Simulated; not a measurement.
# InPbCoTeO6, r2SCAN +U: a self-consistent calculation at fixed positions

Program: an electronic-structure code (development build), plane waves with its own PAW datasets. The cell is a crystal's, with a point defect. It was generated, and needn't be a real material.

## Input

Lengths are in Å, energies in eV and positions fractional. Keys for the starting density, mixing and convergence are left out.

```yaml
crystal:
  lattice:
    - [-2.579479, 2.713531, 3.98695]
    - [2.661506, -2.809094, 4.112562]
    - [2.542581, 2.772196, -4.054543]
  atoms:
    - { symbol: In, position: [0.215527, 0.757417, 0.494884] }
    - { symbol: Pb, position: [0.753675, 0.26532, 0.519073] }
    - { symbol: Co, position: [0.993714, 0.996513, 0.005988] }
    - { symbol: Te, position: [0.499502, 0.516022, 0.0118] }
    - { symbol: O, position: [0.255453, 0.244654, 0.525867] }
    - { symbol: O, position: [0.281671, 0.746131, 0.998687] }
    - { symbol: O, position: [0.752952, 0.727717, 0.485671] }
    - { symbol: O, position: [0.747831, 0.253934, 0.989091] }
    - { symbol: O, position: [0.265798, 0.294372, 0.985896] }
    - { symbol: O, position: [0.752518, 0.720528, 0.97167] }
  symmetry: { detect: false, time_reversal: true }
kpoints:
  mp_grid: { grid: [4, 4, 5], shift: [0.5, 0.5, 0.0] }
magnetization:
  spin_polarized: true
scf:
  occupations: { method: fermi_dirac }
  lower_state_search: "off"
hamiltonian:
  pseudopotentials: { kind: paw }
  xc: r2scan
  hubbard:
    projectors: all-electron-ortho-atomic
    sites: [{ species: Co, l: d, u_eff: 3.51 }]
total_charge: 1
basis:
  ecutwfc: 500
```

## Result

- Free energy: -33075.2081 eV per cell, -3307.5208 eV per atom (its zero depends on the PAW datasets)
- Energy extrapolated to zero smearing: -33075.1764 eV per cell
- Valence electrons: 95
- k-points at the start of the run: 40
- Spin: collinear
- Total spin moment of the cell: about 3.2 μB

Electrons near each atom are the smooth valence density's integral over a sphere (radii in Å: In 1.40, Pb 1.40, Co 1.39, Te 1.40, O 0.95). The spheres may overlap, only waves up to 11 Å⁻¹ are summed, and the values aren't ionic charges. The spin moments are the program's own, from other spheres that don't overlap.

| Atom | Electrons | Spin moment, μB |
|---|---|---|
| In 1 | 10.86 | -0.01 |
| Pb 2 | 11.80 | 0.01 |
| Co 3 | 16.80 | 2.63 |
| Te 4 | 16.56 | 0.01 |
| O 5 | 5.85 | 0.06 |
| O 6 | 5.94 | 0.03 |
| O 7 | 5.87 | 0.04 |
| O 8 | 5.76 | 0.07 |
| O 9 | 5.87 | 0.02 |
| O 10 | 5.73 | 0.06 |

Eigenvalues of the Hubbard occupation matrices (spin up; spin down):

- Co 3 3d: 0.98 0.99 1.00 1.00 1.00; 0.05 0.09 0.13 0.91 0.98

Long-wave Fourier components of the smooth valence density, as its integral over the cell times exp(-iG·r), in electrons:

| h k l | d, Å | Re | Im |
|---|---|---|---|
| 0 1 -1 | 4.592 | -1.87 | 2.05 |
| 1 0 0 | 4.491 | 3.20 | 1.42 |
| 0 1 0 | 4.420 | -1.13 | 1.01 |
| 1 0 -1 | 4.336 | -0.23 | -0.28 |
| 1 1 -1 | 4.048 | 17.3 | 1.89 |
| 1 -1 0 | 3.800 | 16.8 | -1.90 |
| 0 0 1 | 3.749 | 16.6 | 1.52 |
| 0 2 -1 | 2.816 | 26.6 | 2.45 |
| 1 1 -2 | 2.752 | 26.1 | 4.05 |
| 1 1 0 | 2.749 | 25.6 | -0.12 |
| 1 -1 1 | 2.742 | 25.2 | 4.50 |
| 2 0 -1 | 2.728 | 25.2 | 9.05 |
| 1 -1 -1 | 2.601 | 23.8 | 5.34 |
| 1 2 -2 | 2.445 | 4.86 | 0.94 |

This state isn't known to be the ground state.
